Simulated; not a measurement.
# S4Nb2In2, PBEsol +U with spin-orbit coupling: a self-consistent calculation at fixed positions

Program: an electronic-structure code (development build), plane waves with its own PAW datasets. The cell is a known structure type with other elements put in, at an estimated volume. It was generated, and needn't be a real material.

## Input

Lengths are in Å, energies in eV and positions fractional. Keys for the starting density, mixing and convergence are left out.

```yaml
crystal:
  lattice:
    - [3.356376, 0.0, 0.0]
    - [-1.678188, 2.906708, 0.0]
    - [0.0, 0.0, 17.539183]
  atoms:
    - { symbol: S, position: [0.0, 0.0, 0.16] }
    - { symbol: S, position: [0.0, 0.0, 0.66] }
    - { symbol: S, position: [0.0, 0.0, 0.34] }
    - { symbol: S, position: [0.0, 0.0, 0.84] }
    - { symbol: Nb, position: [0.3333, 0.6667, 0.25], spin: 1, spin_axis: [1.0, 0.0, 0.0] }
    - { symbol: Nb, position: [0.6666, 0.3333, 0.75], spin: 1, spin_axis: [1.0, 0.0, 0.0] }
    - { symbol: In, position: [0.0, 0.0, 0.0] }
    - { symbol: In, position: [0.0, 0.0, 0.5] }
kpoints:
  mp_grid: { grid: [6, 6, 1], shift: [0.0, 0.0, 0.0] }
magnetization:
  noncollinear: true
  spin_orbit: true
scf:
  occupations: { method: fermi_dirac, width: 0.0316 }
hamiltonian:
  pseudopotentials: { kind: paw_fr }
  xc: pbesol
  hubbard:
    projectors: all-electron-ortho-atomic
    sites: [{ species: Nb, l: d, u: 1.96, j: 0.72 }]
basis:
  ecutwfc: 420
```

## Result

- Free energy: -23591.5448 eV per cell, -2948.9431 eV per atom (its zero depends on the PAW datasets)
- Energy extrapolated to zero smearing: -23591.5403 eV per cell
- Valence electrons: 76
- k-points at the start of the run: 13
- Spin: spinor wavefunctions, with every site's spin moment under 0.01 μB

Electrons near each atom are the smooth valence density's integral over a sphere (radii in Å: S 1.32, Nb 1.40, In 1.40). The spheres may overlap, only waves up to 11 Å⁻¹ are summed, and the values aren't ionic charges.

| Atom | Electrons |
|---|---|
| S 1 | 5.44 |
| S 2 | 5.44 |
| S 3 | 5.44 |
| S 4 | 5.44 |
| Nb 5 | 11.43 |
| Nb 6 | 11.43 |
| In 7 | 11.31 |
| In 8 | 11.31 |

Eigenvalues of the Hubbard occupation matrices (spin and orbital together):

- Nb 5 4d: 0.38 0.38 0.38 0.38 0.42 0.42 0.44 0.44 0.49 0.49
- Nb 6 4d: 0.38 0.38 0.38 0.38 0.42 0.42 0.44 0.44 0.49 0.49

Long-wave Fourier components of the smooth valence density, as its integral over the cell times exp(-iG·r), in electrons:

| h k l | d, Å | Re | Im |
|---|---|---|---|
| 0 0 2 | 8.770 | -9.09 | 0.00 |
| 0 0 4 | 4.385 | 27.5 | 0.00 |
| 0 0 6 | 2.923 | 11.4 | 0.00 |
| 0 1 0 | 2.907 | 17.9 | 0.00 |
| 1 0 0 | 2.907 | 17.9 | 0.00 |
| 1 -1 0 | 2.907 | 17.9 | 0.00 |
| 0 1 1 | 2.868 | 11.1 | 0.00 |
| 0 1 -1 | 2.868 | -11.1 | 0.00 |
| 1 0 1 | 2.868 | -11.1 | 0.00 |
| 1 0 -1 | 2.868 | 11.1 | 0.00 |
| 1 -1 1 | 2.868 | 11.1 | 0.00 |
| 1 -1 -1 | 2.868 | -11.1 | 0.00 |
| 0 1 2 | 2.759 | 16.2 | 0.00 |
| 0 1 -2 | 2.759 | 16.2 | 0.00 |

This state isn't known to be the ground state.
